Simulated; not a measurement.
# Ho2Ni2O4, PBEsol +U: a self-consistent calculation at fixed positions

Program: an electronic-structure code (development build), plane waves with its own PAW datasets. The cell is a known structure type with other elements put in, at an estimated volume. It was generated, and needn't be a real material.

## Input

Lengths are in Å, energies in eV and positions fractional. Keys for the starting density, mixing and convergence are left out.

```yaml
crystal:
  lattice:
    - [3.02728, 0.0, 0.0]
    - [0.0, 6.216504, 0.0]
    - [0.0, 0.0, 4.940383]
  atoms:
    - { symbol: Ho, position: [0.0, 0.5, 0.0], spin: 5.2 }
    - { symbol: Ho, position: [0.5, 0.75, 0.5], spin: 5.2 }
    - { symbol: Ni, position: [0.0, 0.0, 0.0], spin: 2.6 }
    - { symbol: Ni, position: [0.5, 0.25, 0.5], spin: 2.6 }
    - { symbol: O, position: [0.0, 0.46, 0.5] }
    - { symbol: O, position: [0.5, 0.21, 0.0] }
    - { symbol: O, position: [0.5, 0.79, 0.0] }
    - { symbol: O, position: [0.0, 0.04, 0.5] }
kpoints:
  mp_grid: { grid: [6, 3, 4], shift: [0.5, 0.0, 0.5] }
magnetization:
  spin_polarized: true
scf:
  occupations: { method: methfessel_paxton, width: 0.1776 }
hamiltonian:
  pseudopotentials: { kind: paw }
  xc: pbesol
  hubbard:
    projectors: all-electron-ortho-atomic
    sites:
      - { species: Ho, l: f, u_eff: 5.74 }
      - { species: Ni, l: d, u_eff: 1.19 }
      - { species: O, l: p, u_eff: 4.53 }
    v: [{ species: [Ho, O], l: [f, p], v: 1.19, r_cut: 2.825 }]
basis:
  ecutwfc: 420
```

## Result

- Free energy: -36262.6440 eV per cell, -4532.8305 eV per atom (its zero depends on the PAW datasets)
- Energy extrapolated to zero smearing: -36262.6465 eV per cell
- Valence electrons: 102
- k-points at the start of the run: 36 (the crystal's symmetry wasn't imposed)
- Spin: collinear
- Total spin moment of the cell: about 11.4 μB

Electrons near each atom are the smooth valence density's integral over a sphere (radii in Å: Ho 1.40, Ni 1.38, O 0.95). The spheres may overlap, only waves up to 11 Å⁻¹ are summed, and the values aren't ionic charges. The spin moments are the program's own, from other spheres that don't overlap.

| Atom | Electrons | Spin moment, μB |
|---|---|---|
| Ho 1 | 19.02 | 3.96 |
| Ho 2 | 19.02 | 3.96 |
| Ni 3 | 17.83 | 1.28 |
| Ni 4 | 17.83 | 1.28 |
| O 5 | 5.76 | 0.07 |
| O 6 | 5.70 | 0.19 |
| O 7 | 5.76 | 0.07 |
| O 8 | 5.70 | 0.19 |

Long-wave Fourier components of the smooth valence density, as its integral over the cell times exp(-iG·r), in electrons:

| h k l | d, Å | Re | Im |
|---|---|---|---|
| 0 1 0 | 6.216 | 1.13 | -1.13 |
| 0 1 1 | 3.868 | 1.87 | 1.87 |
| 0 1 -1 | 3.868 | 1.87 | 1.87 |
| 1 1 0 | 2.722 | -1.57 | -1.57 |
| 1 -1 0 | 2.722 | -1.56 | 1.56 |
| 0 2 1 | 2.631 | 35.2 | 0.00 |
| 0 2 -1 | 2.631 | 35.2 | 0.00 |
| 1 0 1 | 2.581 | 32.8 | 0.00 |
| 1 0 -1 | 2.581 | 32.8 | 0.00 |
| 0 0 2 | 2.470 | 62.9 | 0.00 |
| 1 1 1 | 2.384 | -1.05 | 1.05 |
| 1 1 -1 | 2.384 | -1.05 | 1.05 |
| 1 -1 1 | 2.384 | -1.05 | -1.05 |
| 1 -1 -1 | 2.384 | -1.05 | -1.05 |

A later search on this cell and these settings reached a lower state, so the state above isn't the ground state. An open f shell has many self-consistent states, and a run often ends in a higher one.
